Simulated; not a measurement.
# Sr4Hg2, PBE with spin-orbit coupling: a self-consistent calculation at fixed positions

Program: an electronic-structure code (development build), plane waves with its own PAW datasets. The cell is a known structure type with other elements put in, then strained and with its atoms displaced. It was generated, and needn't be a real material.

## Input

Lengths are in Å, energies in eV and positions fractional. Keys for the starting density, mixing and convergence are left out.

```yaml
crystal:
  lattice:
    - [-0.002848, 4.799524, 0.002094]
    - [4.776946, -0.002848, 0.009152]
    - [2.370901, 2.394643, -8.460504]
  atoms:
    - { symbol: Sr, position: [0.479266, 0.995651, 0.998367] }
    - { symbol: Sr, position: [0.014817, 0.459292, 0.005161] }
    - { symbol: Sr, position: [0.38614, 0.406533, 0.333222] }
    - { symbol: Sr, position: [0.716751, 0.619198, 0.663467] }
    - { symbol: Hg, position: [0.118862, 0.10905, 0.726376] }
    - { symbol: Hg, position: [0.792183, 0.875226, 0.310685] }
kpoints:
  mp_grid: { grid: [4, 4, 2], shift: [0.5, 0.0, 0.5] }
magnetization:
  noncollinear: true
  spin_orbit: true
scf:
  occupations: { method: fermi_dirac, width: 0.0213 }
hamiltonian:
  pseudopotentials: { kind: paw_fr }
  xc: pbe
basis:
  ecutwfc: 420
```

## Result

- Free energy: -41887.9327 eV per cell, -6981.3221 eV per atom (its zero depends on the PAW datasets)
- Energy extrapolated to zero smearing: -41887.9292 eV per cell
- Valence electrons: 80
- k-points at the start of the run: 16
- Spin: spinor wavefunctions, with every site's spin moment under 0.01 μB

Electrons near each atom are the smooth valence density's integral over a sphere (radii in Å: Sr 1.40, Hg 1.40). The spheres may overlap, only waves up to 11 Å⁻¹ are summed, and the values aren't ionic charges.

| Atom | Electrons |
|---|---|
| Sr 1 | 8.15 |
| Sr 2 | 8.15 |
| Sr 3 | 8.07 |
| Sr 4 | 8.06 |
| Hg 5 | 18.66 |
| Hg 6 | 18.68 |

Long-wave Fourier components of the smooth valence density, as its integral over the cell times exp(-iG·r), in electrons:

| h k l | d, Å | Re | Im |
|---|---|---|---|
| 0 0 1 | 8.466 | -1.07 | 0.85 |
| 1 0 0 | 4.619 | 9.61 | 5.36 |
| 1 0 1 | 4.617 | 15.9 | 3.89 |
| 0 1 0 | 4.602 | 13.6 | 0.52 |
| 0 1 1 | 4.593 | 12.9 | -2.12 |
| 0 0 2 | 4.233 | -19.5 | 5.83 |
| 1 0 -1 | 3.658 | -14.9 | -15.4 |
| 1 0 2 | 3.655 | -14.6 | -6.24 |
| 0 1 -1 | 3.653 | -13.3 | -6.47 |
| 0 1 2 | 3.639 | -17.3 | 3.73 |
| 1 -1 0 | 3.388 | 25.0 | 4.92 |
| 1 1 1 | 3.384 | 25.3 | 0.61 |
| 1 -1 1 | 3.148 | -10.1 | 1.67 |
| 1 1 0 | 3.146 | -15.3 | -2.59 |

This state isn't known to be the ground state.
